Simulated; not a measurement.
# N2C8Br4Zn2, a composed functional: a self-consistent calculation at fixed positions

Program: an electronic-structure code (development build), plane waves with its own PAW datasets. The cell is a known structure type with other elements put in, at an estimated volume. It was generated, and needn't be a real material.

## Input

Lengths are in Å, energies in eV and positions fractional. Keys for the starting density, mixing and convergence are left out.

```yaml
crystal:
  lattice:
    - [0.0, 6.874172, 0.0]
    - [7.059636, -3.437086, 0.0]
    - [-2.089893, 3.437086, -8.181836]
  atoms:
    - { symbol: "N", position: [0.8752, 0.8673, 0.1169] }
    - { symbol: "N", position: [0.1248, 0.1327, 0.8831] }
    - { symbol: C, position: [0.8544, 0.0025, 0.2937] }
    - { symbol: C, position: [0.1456, 0.9975, 0.7063] }
    - { symbol: C, position: [0.7609, 0.6536, 0.1318] }
    - { symbol: C, position: [0.2391, 0.3464, 0.8682] }
    - { symbol: C, position: [0.757, 0.8991, 0.0207] }
    - { symbol: C, position: [0.8786, 0.1009, 0.9793] }
    - { symbol: C, position: [0.243, 0.1009, 0.9793] }
    - { symbol: C, position: [0.1214, 0.8991, 0.0207] }
    - { symbol: Br, position: [0.14941, 0.62488, 0.32606] }
    - { symbol: Br, position: [0.85059, 0.37512, 0.67394] }
    - { symbol: Zn, position: [0.25464, 0.5, 0.5] }
    - { symbol: Zn, position: [0.74536, 0.5, 0.5] }
    - { symbol: Br, position: [0.4556, 0.25361, 0.34241] }
    - { symbol: Br, position: [0.5444, 0.74639, 0.65759] }
kpoints:
  mp_grid: { grid: [3, 3, 3], shift: [0.0, 0.0, 0.0] }
magnetization:
  spin_polarized: false
scf:
  occupations: { method: fermi_dirac, width: 0.0153 }
  lower_state_search: "off"
hamiltonian:
  pseudopotentials: { kind: paw }
  xc: { exchange: rpw86, correlation: lyp }
basis:
  ecutwfc: 420
```

## Result

- Free energy: -20754.5221 eV per cell, -1297.1576 eV per atom (its zero depends on the PAW datasets)
- Energy extrapolated to zero smearing: -20754.5080 eV per cell
- Valence electrons: 94
- k-points at the start of the run: 10
- Spin: not polarised

Electrons near each atom are the smooth valence density's integral over a sphere (radii in Å: N 1.02, C 1.06, Br 1.40, Zn 1.40). The spheres may overlap, only waves up to 11 Å⁻¹ are summed, and the values aren't ionic charges.

| Atom | Electrons |
|---|---|
| N 1 | 5.36 |
| N 2 | 5.36 |
| C 3 | 3.28 |
| C 4 | 3.28 |
| C 5 | 3.28 |
| C 6 | 3.28 |
| C 7 | 3.78 |
| C 8 | 3.78 |
| C 9 | 3.78 |
| C 10 | 3.78 |
| Br 11 | 6.00 |
| Br 12 | 6.00 |
| Zn 13 | 11.00 |
| Zn 14 | 11.00 |
| Br 15 | 6.00 |
| Br 16 | 6.00 |

Long-wave Fourier components of the smooth valence density, as the integral over the cell of the density times exp(-iG·r), in electrons:

| h k l | d, Å | Re | Im |
|---|---|---|---|
| 0 0 1 | 8.182 | -10.5 | 0.00 |
| 0 1 0 | 6.840 | -9.97 | 0.00 |
| 0 1 -1 | 6.034 | 28.8 | 0.00 |
| 1 0 0 | 5.973 | 11.0 | 0.00 |
| 1 -1 1 | 5.973 | 11.0 | 0.00 |
| 1 0 1 | 5.551 | 15.9 | 0.00 |
| 1 -1 0 | 5.551 | 15.9 | 0.00 |
| 0 1 1 | 4.706 | 39.5 | 0.00 |
| 1 0 -1 | 4.324 | 6.54 | 0.00 |
| 1 -1 2 | 4.324 | 6.54 | 0.00 |
| 0 0 2 | 4.091 | 17.8 | 0.00 |
| 0 1 -2 | 3.970 | -24.7 | 0.00 |
| 1 1 0 | 3.882 | 0.69 | 0.00 |
| 1 -2 1 | 3.882 | 0.69 | 0.00 |

This state isn't known to be the ground state.
